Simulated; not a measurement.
# Gd2Pd4Al5In, a composed functional: a self-consistent calculation at fixed positions

Program: an electronic-structure code (development build), plane waves with its own PAW datasets. The cell is a crystal's, with a point defect. It was generated, and needn't be a real material.

## Input

Lengths are in Å, energies in eV and positions fractional. Keys for the starting density, mixing and convergence are left out.

```yaml
crystal:
  lattice:
    - [5.529676, -0.062331, 0.183714]
    - [-2.67593, 4.808707, 4.374078]
    - [2.961708, -4.945023, 4.709575]
  atoms:
    - { symbol: Gd, position: [0.08882, 0.985209, 0.959009] }
    - { symbol: Gd, position: [0.036494, 0.479061, 0.477482] }
    - { symbol: Pd, position: [0.328206, 0.788333, 0.185809] }
    - { symbol: Pd, position: [0.314293, 0.342936, 0.700152] }
    - { symbol: Pd, position: [0.659194, 0.629832, 0.288121] }
    - { symbol: Pd, position: [0.690228, 0.20197, 0.852071] }
    - { symbol: Al, position: [0.502513, 0.264231, 0.263431] }
    - { symbol: Al, position: [0.482588, 0.748, 0.733129] }
    - { symbol: In, position: [0.488265, 0.495127, 0.024994] }
    - { symbol: Al, position: [0.462671, 0.996222, 0.531912] }
    - { symbol: Al, position: [0.004889, 0.522455, 0.977433] }
    - { symbol: Al, position: [0.031504, 0.022678, 0.49076] }
kpoints:
  mp_grid: { grid: [4, 3, 3], shift: [0.0, 0.0, 0.0] }
magnetization:
  spin_polarized: false
scf:
  occupations: { method: fermi_dirac, width: 0.0502 }
  lower_state_search: standard
hamiltonian:
  pseudopotentials: { kind: paw }
  xc: { exchange: r2scan, correlation: pbe }
basis:
  ecutwfc: 500
```

## Result

- Free energy: -54933.8931 eV per cell, -4577.8244 eV per atom (its zero depends on the PAW datasets)
- Energy extrapolated to zero smearing: -54933.8507 eV per cell
- Valence electrons: 136
- k-points at the start of the run: 19
- Spin: not polarised

Electrons near each atom are the smooth valence density's integral over a sphere (radii in Å: Gd 1.40, Pd 1.40, Al 1.40, In 1.40). The spheres may overlap, only waves up to 11 Å⁻¹ are summed, and the values aren't ionic charges.

| Atom | Electrons |
|---|---|
| Gd 1 | 15.82 |
| Gd 2 | 15.81 |
| Pd 3 | 17.38 |
| Pd 4 | 17.38 |
| Pd 5 | 17.54 |
| Pd 6 | 17.38 |
| Al 7 | 2.19 |
| Al 8 | 2.06 |
| In 9 | 11.95 |
| Al 10 | 2.05 |
| Al 11 | 2.34 |
| Al 12 | 2.00 |

Long-wave Fourier components of the smooth valence density, as its integral over the cell times exp(-iG·r), in electrons:

| h k l | d, Å | Re | Im |
|---|---|---|---|
| 0 0 1 | 6.719 | 15.7 | -1.63 |
| 0 1 0 | 6.524 | -20.8 | -2.35 |
| 1 0 1 | 4.855 | -8.96 | 7.29 |
| 0 1 -1 | 4.843 | -22.2 | -8.15 |
| 1 -1 1 | 4.840 | 8.43 | -8.73 |
| 1 0 0 | 4.753 | -12.8 | -12.9 |
| 1 -1 0 | 4.586 | 6.51 | -1.16 |
| 0 1 1 | 4.533 | 64.6 | 11.1 |
| 1 -1 2 | 3.489 | 4.10 | -9.72 |
| 1 0 2 | 3.432 | 1.81 | 6.70 |
| 1 1 0 | 3.372 | 15.9 | -5.82 |
| 0 0 2 | 3.360 | -4.38 | 7.78 |
| 1 1 1 | 3.349 | 8.07 | -5.26 |
| 1 -2 1 | 3.334 | 0.95 | -4.33 |

This state isn't known to be the ground state.
